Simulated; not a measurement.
# Cl6O2LiDy, PBE +U: a self-consistent calculation at fixed positions

Program: an electronic-structure code (development build), plane waves with its own PAW datasets. The cell is a known structure type with other elements put in, at an estimated volume. It was generated, and needn't be a real material.

## Input

Lengths are in Å, energies in eV and positions fractional. Keys for the starting density, mixing and convergence are left out.

```yaml
crystal:
  lattice:
    - [0.0, 4.81376794, 4.81376794]
    - [4.81376794, 0.0, 4.81376794]
    - [4.81376794, 4.81376794, 0.0]
  atoms:
    - { symbol: Cl, position: [0.75, 0.25, 0.25] }
    - { symbol: Cl, position: [0.25, 0.75, 0.25] }
    - { symbol: Cl, position: [0.25, 0.75, 0.75] }
    - { symbol: Cl, position: [0.75, 0.25, 0.75] }
    - { symbol: Cl, position: [0.25, 0.25, 0.75] }
    - { symbol: Cl, position: [0.75, 0.75, 0.25] }
    - { symbol: O, position: [0.25, 0.25, 0.25] }
    - { symbol: O, position: [0.75, 0.75, 0.75] }
    - { symbol: Li, position: [0.5, 0.5, 0.5] }
    - { symbol: Dy, position: [0.0, 0.0, 0.0], spin: 5.0 }
kpoints:
  mp_grid: { grid: [3, 3, 3], shift: [0.0, 0.0, 0.0] }
magnetization:
  spin_polarized: true
scf:
  occupations: { method: cold, width: 0.0466 }
  lower_state_search: full
hamiltonian:
  pseudopotentials: { kind: paw }
  xc: pbe
  hubbard: { projectors: atomic, sites: [{ species: Dy, l: f, u_eff: 3.66 }] }
basis:
  ecutwfc: 420
```

## Result

- Free energy: -18419.5547 eV per cell, -1841.9555 eV per atom (its zero depends on the PAW datasets)
- Energy extrapolated to zero smearing: -18419.5564 eV per cell
- Valence electrons: 77
- k-points at the start of the run: 14 (the crystal's symmetry wasn't imposed)
- Spin: collinear
- Total spin moment of the cell: about 11.1 μB

Electrons near each atom are the smooth valence density's integral over a sphere (radii in Å: Cl 1.28, O 0.95, Li 1.40, Dy 1.40). The spheres may overlap, only waves up to 11 Å⁻¹ are summed, and the values aren't ionic charges. The spin moments are the program's own, from other spheres that don't overlap.

| Atom | Electrons | Spin moment, μB |
|---|---|---|
| Cl 1 | 6.22 | 0.25 |
| Cl 2 | 6.21 | 0.26 |
| Cl 3 | 6.22 | 0.25 |
| Cl 4 | 6.22 | 0.25 |
| Cl 5 | 6.22 | 0.25 |
| Cl 6 | 6.21 | 0.26 |
| O 7 | 4.99 | 2.00 |
| O 8 | 4.99 | 2.00 |
| Li 9 | 3.00 | 0.00 |
| Dy 10 | 18.21 | 5.08 |

Eigenvalues of the Hubbard occupation matrices (spin up; spin down):

- Dy 10 4f: 1.00 1.00 1.00 1.00 1.00 1.00 1.00; 0.02 0.02 0.02 0.07 0.07 0.81 1.00

Long-wave Fourier components of the smooth valence density, as its integral over the cell times exp(-iG·r), in electrons:

| h k l | d, Å | Re | Im |
|---|---|---|---|
| 0 0 1 | 5.559 | 14.4 | -0.01 |
| 0 1 0 | 5.559 | 14.4 | 0.01 |
| 1 0 0 | 5.559 | 14.4 | 0.00 |
| 1 1 1 | 5.559 | 14.4 | 0.00 |
| 0 1 1 | 4.814 | 18.6 | 0.00 |
| 1 0 1 | 4.814 | 18.6 | 0.00 |
| 1 1 0 | 4.814 | 18.6 | 0.00 |
| 0 1 -1 | 3.404 | 16.4 | 0.00 |
| 1 0 -1 | 3.404 | 16.2 | 0.00 |
| 1 1 2 | 3.404 | 16.4 | 0.00 |
| 1 2 1 | 3.404 | 16.4 | 0.00 |
| 1 -1 0 | 3.404 | 16.2 | 0.00 |
| 2 1 1 | 3.404 | 16.2 | 0.00 |
| 0 1 2 | 2.903 | 10.4 | 0.08 |

This state isn't known to be the ground state. An open f shell has many self-consistent states, and a run often ends in a higher one.
